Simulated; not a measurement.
# Mg2In2, a composed functional: a self-consistent calculation at fixed positions

Program: an electronic-structure code (development build), plane waves with its own PAW datasets. The cell is a slab in vacuum. It was generated, and needn't be a real material.

## Input

Lengths are in Å, energies in eV and positions fractional. Keys for the starting density, mixing and convergence are left out.

```yaml
crystal:
  lattice:
    - [6.46089, 0.0, 0.0]
    - [0.010515, -4.393706, 0.0]
    - [0.0, 0.0, 18.96540688]
  atoms:
    - { symbol: Mg, position: [0.168371, 0.424758, 0.44818443] }
    - { symbol: Mg, position: [0.650163, 0.5304, 0.47729628] }
    - { symbol: In, position: [0.339198, 0.071454, 0.55181557] }
    - { symbol: In, position: [0.858115, 0.050146, 0.54337922] }
kpoints:
  mp_grid: { grid: [3, 4, 1], shift: [0.0, 0.5, 0.0] }
magnetization:
  spin_polarized: false
scf:
  occupations: { method: fermi_dirac }
  lower_state_search: "off"
hamiltonian:
  pseudopotentials: { kind: paw }
  xc: { exchange: { b88: 0.83, pbe: 0.17 }, correlation: pbe }
efield:
  axis: 3
  dipole_correction: true
basis:
  ecutwfc: 420
```

## Result

- Free energy: -15077.0004 eV per cell, -3769.2501 eV per atom (its zero depends on the PAW datasets)
- Energy extrapolated to zero smearing: -15076.9539 eV per cell
- Valence electrons: 46
- k-points at the start of the run: 6
- Spin: not polarised

Electrons near each atom are the smooth valence density's integral over a sphere (radii in Å: Mg 1.40, In 1.40). The spheres may overlap, only waves up to 11 Å⁻¹ are summed, and the values aren't ionic charges.

| Atom | Electrons |
|---|---|
| Mg 1 | 8.76 |
| Mg 2 | 8.81 |
| In 3 | 11.37 |
| In 4 | 11.39 |

Long-wave Fourier components of the smooth valence density, as the integral over the cell of the density times exp(-iG·r), in electrons:

| h k l | d, Å | Re | Im |
|---|---|---|---|
| 0 0 1 | 18.965 | -43.5 | 3.00 |
| 0 0 2 | 9.483 | 36.8 | -5.29 |
| 1 0 0 | 6.461 | 0.21 | -1.29 |
| 0 0 3 | 6.322 | -27.3 | 6.40 |
| 1 0 1 | 6.116 | -0.83 | 0.14 |
| 1 0 -1 | 6.116 | 0.66 | 1.43 |
| 1 0 2 | 5.339 | 1.13 | 1.69 |
| 1 0 -2 | 5.339 | -1.65 | -0.46 |
| 0 0 4 | 4.741 | 16.8 | -6.20 |
| 1 0 3 | 4.519 | -1.04 | -3.72 |
| 1 0 -3 | 4.519 | 2.64 | -1.42 |
| 0 1 0 | 4.394 | 2.91 | -9.44 |
| 0 1 1 | 4.280 | -1.27 | 17.4 |
| 0 1 -1 | 4.280 | -3.60 | 0.28 |

This state isn't known to be the ground state.
